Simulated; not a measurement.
# AgO2, a composed functional: a self-consistent calculation at fixed positions

Program: an electronic-structure code (development build), plane waves with its own PAW datasets. The cell is a crystal's, with a point defect. It was generated, and needn't be a real material.

## Input

Lengths are in Å, energies in eV and positions fractional. Keys for the starting density, mixing and convergence are left out.

```yaml
crystal:
  lattice:
    - [1.643908, 2.801477, -0.015556]
    - [-1.641942, 2.800342, -0.016048]
    - [0.000288, -1.902313, 6.356152]
  atoms:
    - { symbol: Ag, position: [0.044686, 0.022905, 0.993262] }
    - { symbol: O, position: [0.101989, 0.074094, 0.33204] }
    - { symbol: O, position: [0.879746, 0.911885, 0.674376] }
kpoints:
  mp_grid: { grid: [4, 4, 2], shift: [0, 0, 0] }
magnetization:
  spin_polarized: false
scf:
  occupations: { method: fermi_dirac }
hamiltonian:
  pseudopotentials: { kind: paw }
  xc: { exchange: pbe, correlation: pbe, exx: { coeff: 0.092 } }
basis:
  ecutwfc: 420
```

## Result

The hybrid ran on the mesh above. Its free energy and density were then corrected to a 6×6×3 mesh, by adding the change that a PBE run showed between the two meshes.

- Free energy: -8715.2143 eV per cell, -2905.0714 eV per atom (its zero depends on the PAW datasets)
- Valence electrons: 31
- k-points at the start of the run: 20
- Spin: not polarised

Electrons near each atom are the smooth valence density's integral over a sphere (radii in Å: Ag 1.40, O 0.95). The spheres may overlap, only waves up to 11 Å⁻¹ are summed, and the values aren't ionic charges.

| Atom | Electrons |
|---|---|
| Ag 1 | 17.91 |
| O 2 | 5.15 |
| O 3 | 5.20 |

Long-wave Fourier components of the smooth valence density, as its integral over the cell times exp(-iG·r), in electrons:

| h k l | d, Å | Re | Im |
|---|---|---|---|
| 0 0 1 | 6.345 | 11.5 | 0.83 |
| 0 0 2 | 3.173 | 8.10 | 1.29 |
| 1 0 0 | 2.802 | 17.7 | -2.93 |
| 0 1 0 | 2.800 | 18.8 | -1.39 |
| 1 1 -1 | 2.775 | 15.8 | -4.67 |
| 1 0 -1 | 2.721 | 12.6 | -3.57 |
| 0 1 -1 | 2.720 | 11.6 | -2.15 |
| 1 1 0 | 2.679 | 13.3 | -4.43 |
| 1 0 1 | 2.430 | 3.60 | -2.72 |
| 0 1 1 | 2.428 | 4.47 | -1.20 |
| 1 1 -2 | 2.426 | 2.26 | -6.11 |
| 1 0 -2 | 2.280 | 2.82 | -4.14 |
| 0 1 -2 | 2.279 | 3.68 | -2.73 |
| 1 1 1 | 2.244 | 2.49 | -4.14 |

This state isn't known to be the ground state.
